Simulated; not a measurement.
# Li, r2SCAN: a self-consistent calculation at fixed positions

Program: an electronic-structure code (development build), plane waves with its own PAW datasets. The cell is a known structure type with other elements put in, at an estimated volume. It was generated, and needn't be a real material.

## Input

Lengths are in Å, energies in eV and positions fractional. Keys for the starting density, mixing and convergence are left out.

```yaml
crystal:
  lattice:
    - [-1.439746, 1.439746, 1.439746]
    - [1.439746, -1.439746, 1.439746]
    - [1.439746, 1.439746, -1.439746]
  atoms:
    - { symbol: Li, position: [0.0, 0.0, 0.0] }
kpoints:
  mp_grid: { grid: [9, 9, 9], shift: [0.0, 0.0, 0.0] }
magnetization:
  spin_polarized: false
scf:
  occupations: { method: fermi_dirac }
  lower_state_search: "off"
hamiltonian:
  pseudopotentials: { kind: paw }
  xc: r2scan
basis:
  ecutwfc: 500
```

## Result

- Free energy: -204.7898 eV per cell, -204.7898 eV per atom (its zero depends on the PAW datasets)
- Energy extrapolated to zero smearing: -204.7829 eV per cell
- Valence electrons: 3
- k-points at the start of the run: 35
- Spin: not polarised

Electrons near each atom are the smooth valence density's integral over a sphere (radii in Å: Li 1.40). The spheres may overlap, only waves up to 11 Å⁻¹ are summed, and the values aren't ionic charges.

| Atom | Electrons |
|---|---|
| Li 1 | 2.89 |

Long-wave Fourier components of the smooth valence density, as its integral over the cell times exp(-iG·r), in electrons:

| h k l | d, Å | Re | Im |
|---|---|---|---|
| 0 0 1 | 2.036 | 1.49 | 0.00 |
| 0 1 0 | 2.036 | 1.49 | 0.00 |
| 0 1 -1 | 2.036 | 1.49 | 0.00 |
| 1 0 0 | 2.036 | 1.49 | 0.00 |
| 1 0 -1 | 2.036 | 1.49 | 0.00 |
| 1 -1 0 | 2.036 | 1.49 | 0.00 |
| 1 1 -1 | 1.440 | 1.19 | 0.00 |
| 1 -1 1 | 1.440 | 1.19 | 0.00 |
| 1 -1 -1 | 1.440 | 1.19 | 0.00 |
| 0 1 1 | 1.175 | 0.94 | 0.00 |
| 0 1 -2 | 1.175 | 0.94 | 0.00 |
| 1 0 1 | 1.175 | 0.94 | 0.00 |
| 1 0 -2 | 1.175 | 0.94 | 0.00 |
| 1 -2 0 | 1.175 | 0.94 | 0.00 |

This state isn't known to be the ground state.
